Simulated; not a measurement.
# Co2Sb2S2, BLYP: a self-consistent calculation at fixed positions

Program: an electronic-structure code (development build), plane waves with its own PAW datasets. The cell is strained, with displaced atoms. It was generated, and needn't be a real material.

## Input

Lengths are in Å, energies in eV and positions fractional. Keys for the starting density, mixing and convergence are left out.

```yaml
crystal:
  lattice:
    - [4.896357, 0.004355, -0.013962]
    - [0.00523, 5.9944, -0.013872]
    - [-0.010338, -0.008553, 3.605301]
  atoms:
    - { symbol: Co, position: [0.293459, 0.004278, 0.993016] }
    - { symbol: Co, position: [0.743366, 0.52194, 0.555765] }
    - { symbol: Sb, position: [0.031447, 0.365025, 0.975628] }
    - { symbol: Sb, position: [0.955274, 0.882455, 0.473352] }
    - { symbol: S, position: [0.44219, 0.656029, 0.990684] }
    - { symbol: S, position: [0.554048, 0.146414, 0.507128] }
kpoints:
  mp_grid: { grid: [4, 3, 5], shift: [0.0, 0.0, 0.0] }
magnetization:
  spin_polarized: false
scf:
  occupations: { method: cold, width: 0.2839 }
  lower_state_search: "off"
hamiltonian:
  pseudopotentials: { kind: paw }
  xc: blyp
basis:
  ecutwfc: 420
```

## Result

- Free energy: -25085.0625 eV per cell, -4180.8437 eV per atom (its zero depends on the PAW datasets)
- Energy extrapolated to zero smearing: -25085.0670 eV per cell
- Valence electrons: 76
- k-points at the start of the run: 31
- Spin: not polarised

Electrons near each atom are the smooth valence density's integral over a sphere (radii in Å: Co 1.39, Sb 1.40, S 1.32). The spheres may overlap, only waves up to 11 Å⁻¹ are summed, and the values aren't ionic charges.

| Atom | Electrons |
|---|---|
| Co 1 | 17.09 |
| Co 2 | 17.08 |
| Sb 3 | 13.28 |
| Sb 4 | 13.24 |
| S 5 | 5.43 |
| S 6 | 5.42 |

Long-wave Fourier components of the smooth valence density, as its integral over the cell times exp(-iG·r), in electrons:

| h k l | d, Å | Re | Im |
|---|---|---|---|
| 0 1 0 | 5.994 | 1.35 | 0.95 |
| 1 0 0 | 4.896 | 10.2 | 1.39 |
| 1 1 0 | 3.795 | -6.54 | -23.4 |
| 1 -1 0 | 3.789 | 1.04 | -21.4 |
| 0 0 1 | 3.605 | 0.85 | 5.55 |
| 0 1 -1 | 3.096 | 7.63 | -4.46 |
| 0 1 1 | 3.083 | 10.4 | -16.2 |
| 0 2 0 | 2.997 | 22.9 | 8.49 |
| 1 0 -1 | 2.911 | 0.43 | -28.8 |
| 1 0 1 | 2.895 | -5.79 | -30.0 |
| 1 1 -1 | 2.624 | -16.6 | -12.5 |
| 1 -1 -1 | 2.614 | -16.2 | 13.8 |
| 1 -1 1 | 2.610 | -10.6 | 11.3 |
| 1 1 1 | 2.604 | -3.94 | -16.6 |

This state isn't known to be the ground state.
